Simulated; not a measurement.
# Cu2Te2, r2SCAN: a self-consistent calculation at fixed positions

Program: an electronic-structure code (development build), plane waves with its own PAW datasets. The cell is a known structure type with other elements put in, at an estimated volume. It was generated, and needn't be a real material.

## Input

Lengths are in Å, energies in eV and positions fractional. Keys for the starting density, mixing and convergence are left out.

```yaml
crystal:
  lattice:
    - [5.71106501, 2.8555325, 2.8555325]
    - [2.8555325, 5.71106501, 2.8555325]
    - [2.8555325, 2.8555325, 5.71106501]
  atoms:
    - { symbol: Cu, position: [0.0, 0.0, 0.0], spin: 1.0 }
    - { symbol: Cu, position: [0.5, 0.5, 0.5], spin: 1.0 }
    - { symbol: Te, position: [0.25, 0.25, 0.25] }
    - { symbol: Te, position: [0.75, 0.75, 0.75] }
kpoints:
  mp_grid: { grid: [5, 5, 5], shift: [0.0, 0.0, 0.0] }
magnetization:
  spin_polarized: true
scf:
  occupations: { method: fermi_dirac, width: 0.0178 }
hamiltonian:
  pseudopotentials: { kind: paw }
  xc: r2scan
basis:
  ecutwfc: 500
```

## Result

- Free energy: -27251.7781 eV per cell, -6812.9445 eV per atom (its zero depends on the PAW datasets)
- Energy extrapolated to zero smearing: -27251.7766 eV per cell
- Valence electrons: 70
- k-points at the start of the run: 19
- Spin: collinear, with every site's spin moment under 0.01 μB

Electrons near each atom are the smooth valence density's integral over a sphere (radii in Å: Cu 1.40, Te 1.40). The spheres may overlap, only waves up to 11 Å⁻¹ are summed, and the values aren't ionic charges.

| Atom | Electrons |
|---|---|
| Cu 1 | 18.22 |
| Cu 2 | 18.22 |
| Te 3 | 13.91 |
| Te 4 | 13.91 |

Long-wave Fourier components of the smooth valence density, as the integral over the cell of the density times exp(-iG·r), in electrons:

| h k l | d, Å | Re | Im |
|---|---|---|---|
| 0 1 1 | 3.297 | 10.0 | 0.00 |
| 1 0 1 | 3.297 | 10.0 | 0.00 |
| 1 1 0 | 3.297 | 10.0 | 0.00 |
| 2 2 2 | 3.297 | 10.0 | 0.00 |
| 1 2 1 | 2.856 | 46.3 | 0.00 |
| 1 1 2 | 2.856 | 46.3 | 0.00 |
| 2 1 1 | 2.856 | 46.3 | 0.00 |
| 0 1 -1 | 2.019 | 35.1 | 0.00 |
| 1 0 -1 | 2.019 | 35.1 | 0.00 |
| 1 -1 0 | 2.019 | 35.1 | 0.00 |
| 3 3 2 | 2.019 | 35.1 | 0.00 |
| 3 2 3 | 2.019 | 35.1 | 0.00 |
| 2 3 3 | 2.019 | 35.1 | 0.00 |
| 0 0 2 | 1.722 | 10.5 | 0.00 |

This state isn't known to be the ground state.
